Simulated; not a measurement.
# CdPtC6N6, r2SCAN: a self-consistent calculation at fixed positions

Program: an electronic-structure code (development build), plane waves with its own PAW datasets. The cell is strained, with displaced atoms. It was generated, and needn't be a real material.

## Input

Lengths are in Å, energies in eV and positions fractional. Keys for the starting density, mixing and convergence are left out.

```yaml
crystal:
  lattice:
    - [0.2359581, 5.69855237, 5.31232371]
    - [5.69313248, 0.09899671, 5.4492851]
    - [5.5324966, 5.67487788, 0.25963259]
  atoms:
    - { symbol: Cd, position: [0.49503598, 0.50258361, 0.50443258] }
    - { symbol: Pt, position: [0.99574474, 0.00274592, 0.99738036] }
    - { symbol: C, position: [0.18768109, 0.18582696, 0.806942] }
    - { symbol: C, position: [0.8095714, 0.8143114, 0.18967829] }
    - { symbol: C, position: [0.81197689, 0.18166661, 0.1878233] }
    - { symbol: C, position: [0.1833402, 0.81470374, 0.81609465] }
    - { symbol: C, position: [0.18994814, 0.81054864, 0.18095798] }
    - { symbol: C, position: [0.80934991, 0.18969655, 0.81632883] }
    - { symbol: "N", position: [0.28542348, 0.28502439, 0.71065887] }
    - { symbol: "N", position: [0.70871306, 0.71761469, 0.2909484] }
    - { symbol: "N", position: [0.71483338, 0.28263427, 0.28566022] }
    - { symbol: "N", position: [0.28200035, 0.71475294, 0.71601618] }
    - { symbol: "N", position: [0.28541791, 0.716563, 0.28211158] }
    - { symbol: "N", position: [0.71549695, 0.28302752, 0.71427416] }
kpoints:
  mp_grid: { grid: [3, 3, 3], shift: [0.0, 0.5, 0.5] }
magnetization:
  spin_polarized: false
scf:
  occupations: { method: fermi_dirac, width: 0.1453 }
  lower_state_search: "off"
hamiltonian:
  pseudopotentials: { kind: paw }
  xc: r2scan
basis:
  ecutwfc: 500
```

## Result

- Free energy: -24616.4076 eV per cell, -1758.3148 eV per atom (its zero depends on the PAW datasets)
- Energy extrapolated to zero smearing: -24616.4076 eV per cell
- Valence electrons: 92
- k-points at the start of the run: 14
- Spin: not polarised

Electrons near each atom are the smooth valence density's integral over a sphere (radii in Å: Cd 1.40, Pt 1.40, C 1.06, N 1.02). The spheres may overlap, only waves up to 11 Å⁻¹ are summed, and the values aren't ionic charges.

| Atom | Electrons |
|---|---|
| Cd 1 | 18.60 |
| Pt 2 | 17.74 |
| C 3 | 5.25 |
| C 4 | 5.25 |
| C 5 | 4.93 |
| C 6 | 4.90 |
| C 7 | 4.79 |
| C 8 | 4.84 |
| N 9 | 5.68 |
| N 10 | 5.68 |
| N 11 | 5.48 |
| N 12 | 5.48 |
| N 13 | 5.43 |
| N 14 | 5.45 |

Long-wave Fourier components of the smooth valence density, as its integral over the cell times exp(-iG·r), in electrons:

| h k l | d, Å | Re | Im |
|---|---|---|---|
| 1 1 1 | 6.531 | 0.36 | 0.69 |
| 0 1 0 | 6.378 | 0.10 | 0.03 |
| 1 0 0 | 6.154 | -0.55 | -0.11 |
| 0 0 1 | 6.115 | -0.46 | 0.75 |
| 1 0 1 | 5.636 | 51.2 | 0.91 |
| 0 1 1 | 5.483 | 50.9 | -0.68 |
| 1 1 0 | 5.239 | 50.2 | 0.60 |
| 1 1 2 | 3.954 | 20.2 | -0.20 |
| 1 2 1 | 3.935 | 19.9 | -0.49 |
| 1 -1 0 | 3.906 | 19.7 | 1.57 |
| 2 1 1 | 3.880 | 19.7 | 0.93 |
| 0 1 -1 | 3.796 | 19.4 | 0.15 |
| 1 0 -1 | 3.656 | 19.0 | 0.51 |
| 2 1 2 | 3.424 | -1.67 | 1.01 |

This state isn't known to be the ground state.
